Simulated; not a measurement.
# I6HfZn2, a composed functional: a self-consistent calculation at fixed positions

Program: an electronic-structure code (development build), plane waves with its own PAW datasets. The cell is a known structure type with other elements put in, at an estimated volume. It was generated, and needn't be a real material.

## Input

Lengths are in Å, energies in eV and positions fractional. Keys for the starting density, mixing and convergence are left out.

```yaml
crystal:
  lattice:
    - [0.0, 5.421279, 5.421279]
    - [5.421279, 0.0, 5.421279]
    - [5.421279, 5.421279, 0.0]
  atoms:
    - { symbol: I, position: [0.7563, 0.2437, 0.2437] }
    - { symbol: I, position: [0.2437, 0.7563, 0.2437] }
    - { symbol: I, position: [0.2437, 0.7563, 0.7563] }
    - { symbol: I, position: [0.7563, 0.2437, 0.7563] }
    - { symbol: I, position: [0.2437, 0.2437, 0.7563] }
    - { symbol: I, position: [0.7563, 0.7563, 0.2437] }
    - { symbol: Hf, position: [0.0, 0.0, 0.0] }
    - { symbol: Zn, position: [0.25, 0.25, 0.25] }
    - { symbol: Zn, position: [0.75, 0.75, 0.75] }
kpoints:
  mp_grid: { grid: [2, 2, 2], shift: [0, 0, 0] }
magnetization:
  spin_polarized: false
scf:
  occupations: { method: gaussian, width: 0.1055 }
hamiltonian:
  pseudopotentials: { kind: paw }
  xc: { exchange: pbesol, correlation: pbesol, exx: { coeff: 0.208 } }
basis:
  ecutwfc: 420
```

## Result

The hybrid ran on the mesh above. Its free energy and density were then corrected to a 3×3×3 mesh, by adding the change that a PBEsol run showed between the two meshes.

- Free energy: -66931.4063 eV per cell, -7436.8229 eV per atom (its zero depends on the PAW datasets)
- Valence electrons: 152
- k-points at the start of the run: 3
- Spin: not polarised

Electrons near each atom are the smooth valence density's integral over a sphere (radii in Å: I 1.40, Hf 1.40, Zn 1.40). The spheres may overlap, only waves up to 11 Å⁻¹ are summed, and the values aren't ionic charges.

| Atom | Electrons |
|---|---|
| I 1 | 15.15 |
| I 2 | 15.15 |
| I 3 | 15.15 |
| I 4 | 15.15 |
| I 5 | 15.15 |
| I 6 | 15.15 |
| Hf 7 | 24.25 |
| Zn 8 | 10.63 |
| Zn 9 | 10.63 |

Long-wave Fourier components of the smooth valence density, as its integral over the cell times exp(-iG·r), in electrons:

| h k l | d, Å | Re | Im |
|---|---|---|---|
| 0 0 1 | 6.260 | 26.7 | 0.00 |
| 0 1 0 | 6.260 | 26.7 | 0.00 |
| 1 0 0 | 6.260 | 26.7 | 0.00 |
| 1 1 1 | 6.260 | 26.7 | 0.00 |
| 0 1 1 | 5.421 | 30.2 | 0.00 |
| 1 0 1 | 5.421 | 30.2 | 0.00 |
| 1 1 0 | 5.421 | 30.2 | 0.00 |
| 0 1 -1 | 3.833 | 14.3 | 0.00 |
| 1 0 -1 | 3.833 | 14.3 | 0.00 |
| 1 1 2 | 3.833 | 14.3 | 0.00 |
| 1 -1 0 | 3.833 | 14.3 | 0.00 |
| 1 2 1 | 3.833 | 14.3 | 0.00 |
| 2 1 1 | 3.833 | 14.3 | 0.00 |
| 1 1 -1 | 3.269 | 17.4 | 0.00 |

This state isn't known to be the ground state.
